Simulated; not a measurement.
# O11K4, PBE: a self-consistent calculation at fixed positions

Program: an electronic-structure code (development build), plane waves with its own PAW datasets. The cell is a crystal's, with a point defect. It was generated, and needn't be a real material.

## Input

Lengths are in Å, energies in eV and positions fractional. Keys for the starting density, mixing and convergence are left out.

```yaml
crystal:
  lattice:
    - [-4.322024, 4.321378, 3.558932]
    - [4.319348, -4.320945, 3.555157]
    - [4.321506, 4.320427, -3.558406]
  atoms:
    - { symbol: O, position: [0.284993, 0.201628, 0.479903] }
    - { symbol: O, position: [0.209579, 0.71219, 0.923576] }
    - { symbol: O, position: [0.721657, 0.800256, 0.510936] }
    - { symbol: O, position: [0.270639, 0.078829, 0.341794] }
    - { symbol: O, position: [0.066178, 0.717063, 0.798519] }
    - { symbol: O, position: [0.720814, 0.91996, 0.653615] }
    - { symbol: O, position: [0.919334, 0.271447, 0.195142] }
    - { symbol: O, position: [0.233139, 0.578626, 0.811743] }
    - { symbol: O, position: [0.404452, 0.219192, 0.644085] }
    - { symbol: O, position: [0.775604, 0.428657, 0.205165] }
    - { symbol: O, position: [0.578921, 0.784317, 0.359886] }
    - { symbol: K, position: [0.248301, 0.246877, 0.996164] }
    - { symbol: K, position: [0.751836, 0.738685, 0.000503] }
    - { symbol: K, position: [0.747089, 0.236104, 0.495672] }
    - { symbol: K, position: [0.246759, 0.74326, 0.50237] }
kpoints:
  mp_grid: { grid: [4, 4, 3], shift: [0.5, 0.0, 0.5] }
magnetization:
  spin_polarized: false
scf:
  occupations: { method: methfessel_paxton, width: 0.1674 }
  lower_state_search: "off"
hamiltonian:
  pseudopotentials: { kind: paw }
  xc: pbe
basis:
  ecutwfc: 420
```

## Result

- Free energy: -12364.8020 eV per cell, -824.3201 eV per atom (its zero depends on the PAW datasets)
- Energy extrapolated to zero smearing: -12364.7959 eV per cell
- Valence electrons: 102
- k-points at the start of the run: 24
- Spin: not polarised

Electrons near each atom are the smooth valence density's integral over a sphere (radii in Å: O 0.95, K 1.40). The spheres may overlap, only waves up to 11 Å⁻¹ are summed, and the values aren't ionic charges.

| Atom | Electrons |
|---|---|
| O 1 | 7.20 |
| O 2 | 6.78 |
| O 3 | 6.85 |
| O 4 | 6.63 |
| O 5 | 6.22 |
| O 6 | 6.38 |
| O 7 | 5.34 |
| O 8 | 6.24 |
| O 9 | 6.23 |
| O 10 | 5.34 |
| O 11 | 6.18 |
| K 12 | 7.80 |
| K 13 | 7.80 |
| K 14 | 7.90 |
| K 15 | 7.90 |

Long-wave Fourier components of the smooth valence density, as the integral over the cell of the density times exp(-iG·r), in electrons:

| h k l | d, Å | Re | Im |
|---|---|---|---|
| 1 -1 0 | 6.111 | -1.85 | 0.15 |
| 0 0 1 | 6.110 | -11.8 | 1.86 |
| 1 0 -1 | 5.494 | 1.41 | -5.19 |
| 1 0 0 | 5.493 | -0.24 | -4.87 |
| 0 1 -1 | 5.492 | -1.02 | 5.05 |
| 0 1 0 | 5.490 | 1.95 | 5.12 |
| 1 -1 1 | 4.321 | 4.28 | -2.55 |
| 1 -1 -1 | 4.320 | 6.27 | 0.59 |
| 1 1 -1 | 3.557 | 29.3 | -0.47 |
| 2 -1 -1 | 3.397 | 25.0 | 5.17 |
| 2 -1 0 | 3.397 | -24.3 | 2.36 |
| 1 0 -2 | 3.397 | -23.2 | -3.17 |
| 0 1 -2 | 3.396 | 20.4 | 4.30 |
| 1 0 1 | 3.396 | 22.0 | -3.48 |

This state isn't known to be the ground state.
